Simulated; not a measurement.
# MnF, a composed functional: a self-consistent calculation at fixed positions

Program: an electronic-structure code (development build), plane waves with its own PAW datasets. The cell is a known structure type with other elements put in, at an estimated volume. It was generated, and needn't be a real material.

## Input

Lengths are in Å, energies in eV and positions fractional. Keys for the starting density, mixing and convergence are left out.

```yaml
crystal:
  lattice:
    - [2.852484, 0.0, 0.0]
    - [0.0, 2.852484, 0.0]
    - [0.0, 0.0, 2.852484]
  atoms:
    - { symbol: Mn, position: [0.5, 0.5, 0.5] }
    - { symbol: F, position: [0.0, 0.0, 0.0] }
kpoints:
  mp_grid: { grid: [6, 6, 6], shift: [0.0, 0.0, 0.0] }
magnetization:
  spin_polarized: false
scf:
  occupations: { method: fermi_dirac }
  lower_state_search: "off"
hamiltonian:
  pseudopotentials: { kind: paw }
  xc: { exchange: r2scan, correlation: pbe }
basis:
  ecutwfc: 500
```

## Result

- Free energy: -4709.0259 eV per cell, -2354.5129 eV per atom (its zero depends on the PAW datasets)
- Energy extrapolated to zero smearing: -4708.9384 eV per cell
- Valence electrons: 22
- k-points at the start of the run: 20
- Spin: not polarised

Electrons near each atom are the smooth valence density's integral over a sphere (radii in Å: Mn 1.40, F 0.96). The spheres may overlap, only waves up to 11 Å⁻¹ are summed, and the values aren't ionic charges.

| Atom | Electrons |
|---|---|
| Mn 1 | 13.98 |
| F 2 | 6.68 |

Long-wave Fourier components of the smooth valence density, as its integral over the cell times exp(-iG·r), in electrons:

| h k l | d, Å | Re | Im |
|---|---|---|---|
| 0 0 1 | 2.853 | -4.81 | 0.00 |
| 0 1 0 | 2.853 | -4.81 | 0.00 |
| 1 0 0 | 2.853 | -4.81 | 0.00 |
| 0 1 1 | 2.017 | 11.7 | 0.00 |
| 0 1 -1 | 2.017 | 11.7 | 0.00 |
| 1 0 1 | 2.017 | 11.7 | 0.00 |
| 1 0 -1 | 2.017 | 11.7 | 0.00 |
| 1 1 0 | 2.017 | 11.7 | 0.00 |
| 1 -1 0 | 2.017 | 11.7 | 0.00 |
| 1 1 1 | 1.647 | -2.92 | 0.00 |
| 1 1 -1 | 1.647 | -2.92 | 0.00 |
| 1 -1 1 | 1.647 | -2.92 | 0.00 |
| 1 -1 -1 | 1.647 | -2.92 | 0.00 |
| 0 0 2 | 1.426 | 7.46 | 0.00 |

A later search on this cell and these settings reached a state 69 meV per atom lower, so the state above isn't the ground state.
